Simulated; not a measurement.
# Li2Mn4O8, LDA: a self-consistent calculation at fixed positions

Program: an electronic-structure code (development build), plane waves with its own PAW datasets. The cell matches entry 1514050 of the Crystallography Open Database, at 0.985 times its volume per atom.

## Input

Lengths are in Å, energies in eV and positions fractional. Keys for the starting density, mixing and convergence are left out.

```yaml
crystal:
  lattice:
    - [0.0, 4.09664208, 4.09664208]
    - [4.09664208, 0.0, 4.09664208]
    - [4.09664208, 4.09664208, 0.0]
  atoms:
    - { symbol: Li, position: [0.0, 0.0, 0.0] }
    - { symbol: Li, position: [0.25, 0.25, 0.25] }
    - { symbol: Mn, position: [0.625, 0.625, 0.625] }
    - { symbol: Mn, position: [0.125, 0.625, 0.625] }
    - { symbol: Mn, position: [0.625, 0.625, 0.125] }
    - { symbol: Mn, position: [0.625, 0.125, 0.625] }
    - { symbol: O, position: [0.388, 0.388, 0.388] }
    - { symbol: O, position: [0.414, 0.862, 0.862] }
    - { symbol: O, position: [0.388, 0.388, 0.836] }
    - { symbol: O, position: [0.862, 0.414, 0.862] }
    - { symbol: O, position: [0.836, 0.388, 0.388] }
    - { symbol: O, position: [0.862, 0.862, 0.862] }
    - { symbol: O, position: [0.388, 0.836, 0.388] }
    - { symbol: O, position: [0.862, 0.862, 0.414] }
kpoints:
  mp_grid: { grid: [4, 4, 4], shift: [0.0, 0.0, 0.0] }
magnetization:
  spin_polarized: false
scf:
  occupations: { method: gaussian, width: 0.0293 }
  lower_state_search: "off"
hamiltonian:
  pseudopotentials: { kind: paw }
  xc: lda
basis:
  ecutwfc: 420
```

## Result

- Free energy: -20212.4657 eV per cell, -1443.7475 eV per atom (its zero depends on the PAW datasets)
- Energy extrapolated to zero smearing: -20212.4556 eV per cell
- Valence electrons: 114
- k-points at the start of the run: 8
- Spin: not polarised

Electrons near each atom are the smooth valence density's integral over a sphere (radii in Å: Li 1.40, Mn 1.40, O 0.95). The spheres may overlap, only waves up to 11 Å⁻¹ are summed, and the values aren't ionic charges.

| Atom | Electrons |
|---|---|
| Li 1 | 3.59 |
| Li 2 | 3.59 |
| Mn 3 | 15.61 |
| Mn 4 | 15.61 |
| Mn 5 | 15.61 |
| Mn 6 | 15.61 |
| O 7 | 5.66 |
| O 8 | 5.66 |
| O 9 | 5.66 |
| O 10 | 5.66 |
| O 11 | 5.66 |
| O 12 | 5.66 |
| O 13 | 5.66 |
| O 14 | 5.66 |

Long-wave Fourier components of the smooth valence density, as its integral over the cell times exp(-iG·r), in electrons:

| h k l | d, Å | Re | Im |
|---|---|---|---|
| 0 0 1 | 4.730 | -19.1 | 19.1 |
| 0 1 0 | 4.730 | -19.1 | 19.1 |
| 1 0 0 | 4.730 | -19.1 | 19.1 |
| 1 1 1 | 4.730 | -19.1 | -19.1 |
| 0 1 -1 | 2.897 | 4.59 | 0.00 |
| 1 0 -1 | 2.897 | 4.59 | 0.00 |
| 1 1 2 | 2.897 | 4.59 | 0.00 |
| 1 2 1 | 2.897 | 4.59 | 0.00 |
| 1 -1 0 | 2.897 | 4.59 | 0.00 |
| 2 1 1 | 2.897 | 4.59 | 0.00 |
| 0 1 2 | 2.470 | 13.5 | 13.5 |
| 0 2 1 | 2.470 | 13.5 | 13.5 |
| 1 0 2 | 2.470 | 13.5 | 13.5 |
| 1 1 -1 | 2.470 | 13.5 | -13.5 |

This state isn't known to be the ground state.
